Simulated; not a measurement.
# Li4P2O6, r2SCAN: a self-consistent calculation at fixed positions

Program: an electronic-structure code (development build), plane waves with its own PAW datasets. The cell is a known structure type with other elements put in, at an estimated volume. It was generated, and needn't be a real material.

## Input

Lengths are in Å, energies in eV and positions fractional. Keys for the starting density, mixing and convergence are left out.

```yaml
crystal:
  lattice:
    - [4.379331, 2.607642, 0.0]
    - [4.379331, -2.607642, 0.0]
    - [2.709713, 0.0, -5.897572]
  atoms:
    - { symbol: Li, position: [0.6398, 0.7512, 0.1688] }
    - { symbol: Li, position: [0.2488, 0.3602, 0.3312] }
    - { symbol: Li, position: [0.3602, 0.2488, 0.8312] }
    - { symbol: Li, position: [0.7512, 0.6398, 0.6688] }
    - { symbol: P, position: [0.0676, 0.9324, 0.75] }
    - { symbol: P, position: [0.9324, 0.0676, 0.25] }
    - { symbol: O, position: [0.3231, 0.6769, 0.75] }
    - { symbol: O, position: [0.6769, 0.3231, 0.25] }
    - { symbol: O, position: [0.0834, 0.2102, 0.6864] }
    - { symbol: O, position: [0.7898, 0.9166, 0.8136] }
    - { symbol: O, position: [0.9166, 0.7898, 0.3136] }
    - { symbol: O, position: [0.2102, 0.0834, 0.1864] }
kpoints:
  mp_grid: { grid: [4, 4, 3], shift: [0.5, 0.5, 0.5] }
magnetization:
  spin_polarized: false
scf:
  occupations: { method: fermi_dirac }
  lower_state_search: "off"
hamiltonian:
  pseudopotentials: { kind: paw }
  xc: r2scan
basis:
  ecutwfc: 500
```

## Result

- Free energy: -5752.6831 eV per cell, -479.3903 eV per atom (its zero depends on the PAW datasets)
- Energy extrapolated to zero smearing: -5752.6443 eV per cell
- Valence electrons: 58
- k-points at the start of the run: 16
- Spin: not polarised

Electrons near each atom are the smooth valence density's integral over a sphere (radii in Å: Li 1.40, P 1.39, O 0.95). The spheres may overlap, only waves up to 11 Å⁻¹ are summed, and the values aren't ionic charges.

| Atom | Electrons |
|---|---|
| Li 1 | 3.15 |
| Li 2 | 3.15 |
| Li 3 | 3.15 |
| Li 4 | 3.15 |
| P 5 | 11.74 |
| P 6 | 11.74 |
| O 7 | 6.16 |
| O 8 | 6.16 |
| O 9 | 6.14 |
| O 10 | 6.14 |
| O 11 | 6.14 |
| O 12 | 6.14 |

Long-wave Fourier components of the smooth valence density, as its integral over the cell times exp(-iG·r), in electrons:

| h k l | d, Å | Re | Im |
|---|---|---|---|
| 0 1 0 | 4.362 | 9.64 | 0.00 |
| 1 0 0 | 4.362 | 9.64 | 0.00 |
| 1 1 0 | 3.979 | 3.45 | 0.00 |
| 0 1 1 | 3.968 | -2.20 | 0.00 |
| 1 0 1 | 3.968 | 2.20 | 0.00 |
| 0 1 -1 | 3.177 | 8.57 | 0.00 |
| 1 0 -1 | 3.177 | -8.57 | 0.00 |
| 1 1 2 | 3.057 | -22.6 | 0.00 |
| 0 0 2 | 2.949 | -28.2 | 0.00 |
| 0 1 2 | 2.753 | -7.58 | 0.00 |
| 1 0 2 | 2.753 | -7.58 | 0.00 |
| 1 -1 0 | 2.608 | 13.3 | 0.00 |
| 1 2 1 | 2.546 | -15.0 | 0.00 |
| 2 1 1 | 2.546 | 15.0 | 0.00 |

This state isn't known to be the ground state.
